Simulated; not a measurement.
# CRh2B2Ce, PBEsol +U with spin-orbit coupling: a self-consistent calculation at fixed positions

Program: an electronic-structure code (development build), plane waves with its own PAW datasets. The cell is strained, with displaced atoms. It was generated, and needn't be a real material.

## Input

Lengths are in Å, energies in eV and positions fractional. Keys for the starting density, mixing and convergence are left out.

```yaml
crystal:
  lattice:
    - [0.027871, 3.95272, -0.007243]
    - [3.919703, 0.027871, -0.010984]
    - [1.988329, 1.999885, -5.282198]
  atoms:
    - { symbol: C, position: [0.003275, 0.002439, 0.001992] }
    - { symbol: Rh, position: [0.747549, 0.234966, 0.504893], spin: 1, spin_axis: [0.33206, 0.33399, -0.88215] }
    - { symbol: Rh, position: [0.251514, 0.748774, 0.494446], spin: 1, spin_axis: [0.33206, 0.33399, -0.88215] }
    - { symbol: B, position: [0.143347, 0.152594, 0.711247] }
    - { symbol: B, position: [0.851892, 0.841033, 0.300474] }
    - { symbol: Ce, position: [0.508124, 0.494791, 0.003039], spin: 1, spin_axis: [0.33206, 0.33399, -0.88215] }
kpoints:
  mp_grid: { grid: [5, 5, 4], shift: [0.0, 0.5, 0.0] }
magnetization:
  noncollinear: true
  spin_orbit: true
scf:
  occupations: { method: fermi_dirac }
hamiltonian:
  pseudopotentials: { kind: paw_fr }
  xc: pbesol
  hubbard:
    projectors: all-electron-ortho-atomic
    sites: [{ species: Ce, l: f, u_eff: 7.15 }]
basis:
  ecutwfc: 420
```

## Result

- Free energy: -19725.8818 eV per cell, -3287.6470 eV per atom (its zero depends on the PAW datasets)
- Energy extrapolated to zero smearing: -19725.8411 eV per cell
- Valence electrons: 56
- k-points at the start of the run: 100
- Spin: spinor wavefunctions
- Total spin moment of the cell: about (0.0, 0.1, 0.1) μB

Electrons near each atom are the smooth valence density's integral over a sphere (radii in Å: C 1.06, Rh 1.40, B 1.15, Ce 1.40). The spheres may overlap, only waves up to 11 Å⁻¹ are summed, and the values aren't ionic charges. The spin moments are the program's own, under a smooth weight round each atom that overlaps its neighbours', so an atom can show some of a neighbour's spin and they needn't add up to the total.

| Atom | Electrons | Spin moment (x, y, z), μB |
|---|---|---|
| C 1 | 4.01 | 0.00, 0.00, 0.00 |
| Rh 2 | 16.48 | 0.00, 0.00, 0.00 |
| Rh 3 | 16.48 | 0.00, 0.00, 0.00 |
| B 4 | 3.19 | 0.00, 0.00, 0.00 |
| B 5 | 3.18 | 0.00, 0.00, 0.00 |
| Ce 6 | 9.27 | -0.03, 0.04, 0.10 |

Eigenvalues of the Hubbard occupation matrices (spin and orbital together):

- Ce 6 4f: 0.00 0.00 0.00 0.00 0.00 0.00 0.00 0.00 0.01 0.01 0.01 0.01 0.01 0.99

Long-wave Fourier components of the smooth valence density, as its integral over the cell times exp(-iG·r), in electrons:

| h k l | d, Å | Re | Im |
|---|---|---|---|
| 0 0 1 | 5.273 | -18.4 | -0.22 |
| 1 0 1 | 3.705 | -1.69 | 0.29 |
| 1 0 0 | 3.697 | -1.43 | 0.29 |
| 0 1 1 | 3.680 | -1.25 | -0.21 |
| 0 1 0 | 3.667 | -0.22 | -0.15 |
| 1 1 1 | 2.803 | -11.5 | -1.41 |
| 1 -1 0 | 2.764 | -11.4 | 0.61 |
| 0 0 2 | 2.636 | 22.7 | 0.04 |
| 1 0 2 | 2.631 | -2.47 | 0.36 |
| 0 1 2 | 2.624 | -3.83 | 0.02 |
| 1 0 -1 | 2.622 | -2.58 | -0.01 |
| 0 1 -1 | 2.610 | -4.85 | -0.38 |
| 1 1 2 | 2.482 | 22.2 | 0.77 |
| 1 1 0 | 2.468 | 21.9 | 0.81 |

This state isn't known to be the ground state. An open f shell has many self-consistent states, and a run often ends in a higher one.
